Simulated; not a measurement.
# F10Na2B2, PBE: a self-consistent calculation at fixed positions

Program: an electronic-structure code (development build), plane waves with its own PAW datasets. The cell is a known structure type with other elements put in, at an estimated volume. It was generated, and needn't be a real material.

## Input

Lengths are in Å, energies in eV and positions fractional. Keys for the starting density, mixing and convergence are left out.

```yaml
crystal:
  lattice:
    - [6.691394, 0.0, 0.0]
    - [0.0, 6.691394, 0.0]
    - [0.0, 0.0, 4.006746]
  atoms:
    - { symbol: F, position: [0.3136, 0.5914, 0.1984] }
    - { symbol: F, position: [0.9086, 0.3136, 0.1984] }
    - { symbol: F, position: [0.1864, 0.9086, 0.1984] }
    - { symbol: F, position: [0.5914, 0.1864, 0.1984] }
    - { symbol: F, position: [0.6864, 0.4086, 0.8016] }
    - { symbol: F, position: [0.0914, 0.6864, 0.8016] }
    - { symbol: F, position: [0.8136, 0.0914, 0.8016] }
    - { symbol: F, position: [0.4086, 0.8136, 0.8016] }
    - { symbol: F, position: [0.25, 0.25, 0.6934] }
    - { symbol: F, position: [0.75, 0.75, 0.3066] }
    - { symbol: Na, position: [0.25, 0.25, 0.19236] }
    - { symbol: Na, position: [0.75, 0.75, 0.80764] }
    - { symbol: B, position: [0.25, 0.75, 0.0] }
    - { symbol: B, position: [0.75, 0.25, 0.0] }
kpoints:
  mp_grid: { grid: [3, 3, 5], shift: [0.5, 0.5, 0.5] }
magnetization:
  spin_polarized: false
scf:
  occupations: { method: fermi_dirac }
  lower_state_search: "off"
hamiltonian:
  pseudopotentials: { kind: paw }
  xc: pbe
basis:
  ecutwfc: 420
```

## Result

- Free energy: -11373.0882 eV per cell, -812.3634 eV per atom (its zero depends on the PAW datasets)
- Energy extrapolated to zero smearing: -11372.7974 eV per cell
- Valence electrons: 94
- k-points at the start of the run: 9
- Spin: not polarised

Electrons near each atom are the smooth valence density's integral over a sphere (radii in Å: F 0.96, Na 1.40, B 1.15). The spheres may overlap, only waves up to 11 Å⁻¹ are summed, and the values aren't ionic charges.

| Atom | Electrons |
|---|---|
| F 1 | 6.79 |
| F 2 | 6.79 |
| F 3 | 6.79 |
| F 4 | 6.79 |
| F 5 | 6.79 |
| F 6 | 6.79 |
| F 7 | 6.79 |
| F 8 | 6.79 |
| F 9 | 6.51 |
| F 10 | 6.51 |
| Na 11 | 8.69 |
| Na 12 | 8.69 |
| B 13 | 6.24 |
| B 14 | 6.24 |

Long-wave Fourier components of the smooth valence density, as its integral over the cell times exp(-iG·r), in electrons:

| h k l | d, Å | Re | Im |
|---|---|---|---|
| 1 1 0 | 4.731 | 1.06 | 0.00 |
| 1 -1 0 | 4.731 | -1.06 | 0.00 |
| 0 0 1 | 4.007 | 19.6 | 0.00 |
| 0 1 1 | 3.438 | -10.5 | 0.00 |
| 0 1 -1 | 3.438 | 10.5 | 0.00 |
| 1 0 1 | 3.438 | -10.5 | 0.00 |
| 1 0 -1 | 3.438 | 10.5 | 0.00 |
| 0 2 0 | 3.346 | -34.5 | 0.00 |
| 2 0 0 | 3.346 | -34.5 | 0.00 |
| 1 1 1 | 3.058 | 8.27 | 0.00 |
| 1 1 -1 | 3.058 | 8.27 | 0.00 |
| 1 -1 1 | 3.058 | -8.27 | 0.00 |
| 1 -1 -1 | 3.058 | -8.27 | 0.00 |
| 0 2 1 | 2.568 | -4.45 | 0.00 |

This state isn't known to be the ground state.
